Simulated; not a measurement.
# FeInF3, PBEsol with spin-orbit coupling: a self-consistent calculation at fixed positions

Program: an electronic-structure code (development build), plane waves with its own PAW datasets. The cell is a known structure type with other elements put in, then strained and with its atoms displaced. It was generated, and needn't be a real material.

## Input

Lengths are in Å, energies in eV and positions fractional. Keys for the starting density, mixing and convergence are left out.

```yaml
crystal:
  lattice:
    - [3.923437, 0.000269, -0.001175]
    - [0.000269, 3.919787, 0.003179]
    - [-0.001175, 0.003179, 3.920233]
  atoms:
    - { symbol: Fe, position: [0.985941, 0.985026, 0.985741], spin: 4, spin_axis: [0.04342, -0.79455, 0.60564] }
    - { symbol: In, position: [0.486248, 0.501865, 0.49747] }
    - { symbol: F, position: [0.498765, 0.004965, 0.004442] }
    - { symbol: F, position: [0.989846, 0.507927, 0.003404] }
    - { symbol: F, position: [0.011993, 0.017777, 0.495425] }
kpoints:
  mp_grid: { grid: [5, 5, 5], shift: [0.5, 0.5, 0.5] }
magnetization:
  noncollinear: true
  spin_orbit: true
scf:
  occupations: { method: methfessel_paxton, width: 0.0161 }
hamiltonian:
  pseudopotentials: { kind: paw_fr }
  xc: pbesol
basis:
  ecutwfc: 420
```

## Result

- Free energy: -12377.1328 eV per cell, -2475.4266 eV per atom (its zero depends on the PAW datasets)
- Energy extrapolated to zero smearing: -12377.1329 eV per cell
- Valence electrons: 50
- k-points at the start of the run: 125
- Spin: spinor wavefunctions
- Total spin moment of the cell: about (0.4, -4.0, 0.4) μB

Electrons near each atom are the smooth valence density's integral over a sphere (radii in Å: Fe 1.40, In 1.40, F 0.96). The spheres may overlap, only waves up to 11 Å⁻¹ are summed, and the values aren't ionic charges. The spin moments are the program's own, under a smooth weight round each atom that overlaps its neighbours', so an atom can show some of a neighbour's spin and they needn't add up to the total.

| Atom | Electrons | Spin moment (x, y, z), μB |
|---|---|---|
| Fe 1 | 16.23 | 0.31, -3.42, 0.35 |
| In 2 | 11.32 | 0.00, 0.00, 0.00 |
| F 3 | 6.75 | 0.04, -0.41, 0.04 |
| F 4 | 6.75 | 0.04, -0.44, 0.04 |
| F 5 | 6.75 | 0.04, -0.39, 0.04 |

Long-wave Fourier components of the smooth valence density, as its integral over the cell times exp(-iG·r), in electrons:

| h k l | d, Å | Re | Im |
|---|---|---|---|
| 1 0 0 | 3.923 | 9.64 | 0.24 |
| 0 0 1 | 3.920 | 9.62 | 0.53 |
| 0 1 0 | 3.920 | 9.62 | 0.76 |
| 0 1 1 | 2.774 | 12.5 | 2.50 |
| 1 0 -1 | 2.774 | 12.7 | 1.28 |
| 1 1 0 | 2.773 | 12.4 | 1.56 |
| 1 -1 0 | 2.773 | 12.7 | 0.02 |
| 1 0 1 | 2.772 | 12.4 | 3.20 |
| 0 1 -1 | 2.770 | 12.7 | 0.72 |
| 1 -1 -1 | 2.265 | -9.67 | -2.31 |
| 1 1 1 | 2.265 | -9.96 | 3.03 |
| 1 1 -1 | 2.263 | -9.60 | 1.34 |
| 1 -1 1 | 2.262 | -9.65 | -0.60 |
| 2 0 0 | 1.962 | 24.3 | 2.23 |

This state isn't known to be the ground state.
